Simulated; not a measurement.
# Ti2Ba2Te6Ce2, r2SCAN +U: a self-consistent calculation at fixed positions

Program: an electronic-structure code (development build), plane waves with its own PAW datasets. The cell is a known structure type with other elements put in, at an estimated volume. It was generated, and needn't be a real material.

## Input

Lengths are in Å, energies in eV and positions fractional. Keys for the starting density, mixing and convergence are left out.

```yaml
crystal:
  lattice:
    - [4.46061015, 0.0, 0.0]
    - [2.23030508, -7.45259352, 0.0]
    - [0.0, 0.0, -11.43987824]
  atoms:
    - { symbol: Ti, position: [0.4673, 0.0654, 0.75] }
    - { symbol: Ti, position: [0.5327, 0.9346, 0.25] }
    - { symbol: Ba, position: [0.74997, 0.50006, 0.75] }
    - { symbol: Ba, position: [0.25003, 0.49994, 0.25] }
    - { symbol: Te, position: [0.3622, 0.2756, 0.94085] }
    - { symbol: Te, position: [0.6378, 0.7244, 0.44085] }
    - { symbol: Te, position: [0.6378, 0.7244, 0.05915] }
    - { symbol: Te, position: [0.3622, 0.2756, 0.55915] }
    - { symbol: Ce, position: [0.0, 0.0, 0.0] }
    - { symbol: Ce, position: [0.0, 0.0, 0.5] }
    - { symbol: Te, position: [0.07094, 0.85812, 0.75] }
    - { symbol: Te, position: [0.92906, 0.14188, 0.25] }
kpoints:
  mp_grid: { grid: [4, 3, 2], shift: [0.5, 0.5, 0.5] }
magnetization:
  spin_polarized: false
scf:
  occupations: { method: fermi_dirac, width: 0.1077 }
hamiltonian:
  pseudopotentials: { kind: paw }
  xc: r2scan
  hubbard:
    projectors: all-electron-ortho-atomic
    sites:
      - { species: Ce, l: f, u: 7.49, j: 0.69 }
      - { species: Ti, l: d, u: 6.82, j: 0.71 }
basis:
  ecutwfc: 500
```

## Result

- Free energy: -72087.1665 eV per cell, -6007.2639 eV per atom (its zero depends on the PAW datasets)
- Energy extrapolated to zero smearing: -72086.9975 eV per cell
- Valence electrons: 164
- k-points at the start of the run: 12 (the crystal's symmetry wasn't imposed)
- Spin: not polarised

Electrons near each atom are the smooth valence density's integral over a sphere (radii in Å: Ti 1.40, Ba 1.40, Te 1.40, Ce 1.40). The spheres may overlap, only waves up to 11 Å⁻¹ are summed, and the values aren't ionic charges.

| Atom | Electrons |
|---|---|
| Ti 1 | 10.85 |
| Ti 2 | 10.85 |
| Ba 3 | 7.34 |
| Ba 4 | 7.34 |
| Te 5 | 14.30 |
| Te 6 | 14.30 |
| Te 7 | 14.30 |
| Te 8 | 14.30 |
| Ce 9 | 9.33 |
| Ce 10 | 9.33 |
| Te 11 | 14.40 |
| Te 12 | 14.40 |

Eigenvalues of the Hubbard occupation matrices (for one spin):

- Ti 1 3d: 0.06 0.07 0.07 0.37 0.84
- Ti 2 3d: 0.06 0.07 0.07 0.37 0.84
- Ce 9 4f: 0.00 0.00 0.00 0.01 0.01 0.01 0.48
- Ce 10 4f: 0.00 0.00 0.00 0.01 0.01 0.01 0.48

Long-wave Fourier components of the smooth valence density, as its integral over the cell times exp(-iG·r), in electrons:

| h k l | d, Å | Re | Im |
|---|---|---|---|
| 0 1 0 | 7.453 | 32.7 | 0.00 |
| 0 1 1 | 6.244 | 6.65 | 0.00 |
| 0 1 -1 | 6.244 | -6.65 | 0.00 |
| 0 0 2 | 5.720 | -3.54 | 0.00 |
| 0 1 2 | 4.537 | -11.9 | 0.00 |
| 0 1 -2 | 4.537 | -11.9 | 0.00 |
| 1 1 0 | 4.273 | -13.1 | 0.00 |
| 1 0 0 | 4.273 | -13.1 | 0.00 |
| 1 1 1 | 4.003 | -16.4 | -0.10 |
| 1 1 -1 | 4.003 | 16.4 | -0.10 |
| 1 0 1 | 4.003 | 16.4 | -0.10 |
| 1 0 -1 | 4.003 | -16.4 | -0.10 |
| 0 2 0 | 3.726 | -13.7 | 0.00 |
| 0 2 1 | 3.543 | -14.0 | 0.00 |

This state isn't known to be the ground state.
